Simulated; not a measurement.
# TaB2, a composed functional: a self-consistent calculation at fixed positions

Program: an electronic-structure code (development build), plane waves with its own PAW datasets. The cell is a known structure type with other elements put in, at an estimated volume. It was generated, and needn't be a real material.

## Input

Lengths are in Å, energies in eV and positions fractional. Keys for the starting density, mixing and convergence are left out.

```yaml
crystal:
  lattice:
    - [1.49379, 2.587319, 0.0]
    - [-1.49379, 2.587319, 0.0]
    - [0.0, 0.0, 3.489146]
  atoms:
    - { symbol: Ta, position: [0.0, 0.0, 0.0] }
    - { symbol: B, position: [0.3333, 0.3334, 0.5] }
    - { symbol: B, position: [0.6666, 0.6667, 0.5] }
kpoints:
  mp_grid: { grid: [7, 7, 5], shift: [0.0, 0.0, 0.5] }
magnetization:
  spin_polarized: false
scf:
  occupations: { method: fermi_dirac }
  lower_state_search: "off"
hamiltonian:
  pseudopotentials: { kind: paw }
  xc: { exchange: pbe, correlation: lyp }
basis:
  ecutwfc: 420
```

## Result

- Free energy: -10232.7138 eV per cell, -3410.9046 eV per atom (its zero depends on the PAW datasets)
- Energy extrapolated to zero smearing: -10232.6973 eV per cell
- Valence electrons: 19
- k-points at the start of the run: 48
- Spin: not polarised

Electrons near each atom are the smooth valence density's integral over a sphere (radii in Å: Ta 1.40, B 1.15). The spheres may overlap, only waves up to 11 Å⁻¹ are summed, and the values aren't ionic charges.

| Atom | Electrons |
|---|---|
| Ta 1 | 11.63 |
| B 2 | 3.60 |
| B 3 | 3.60 |

Long-wave Fourier components of the smooth valence density, as its integral over the cell times exp(-iG·r), in electrons:

| h k l | d, Å | Re | Im |
|---|---|---|---|
| 0 0 1 | 3.489 | 4.28 | 0.00 |
| 0 1 0 | 2.587 | 4.24 | 0.00 |
| 1 0 0 | 2.587 | 4.24 | 0.00 |
| 1 1 0 | 2.587 | 4.24 | 0.00 |
| 0 1 1 | 2.078 | 4.40 | 0.00 |
| 0 1 -1 | 2.078 | 4.40 | 0.00 |
| 1 0 1 | 2.078 | 4.40 | 0.00 |
| 1 0 -1 | 2.078 | 4.40 | 0.00 |
| 1 1 1 | 2.078 | 4.40 | 0.00 |
| 1 1 -1 | 2.078 | 4.40 | 0.00 |
| 0 0 2 | 1.745 | 3.16 | 0.00 |
| 1 -1 0 | 1.494 | 1.62 | 0.00 |
| 1 2 0 | 1.494 | 1.62 | 0.00 |
| 2 1 0 | 1.494 | 1.62 | 0.00 |

This state isn't known to be the ground state.
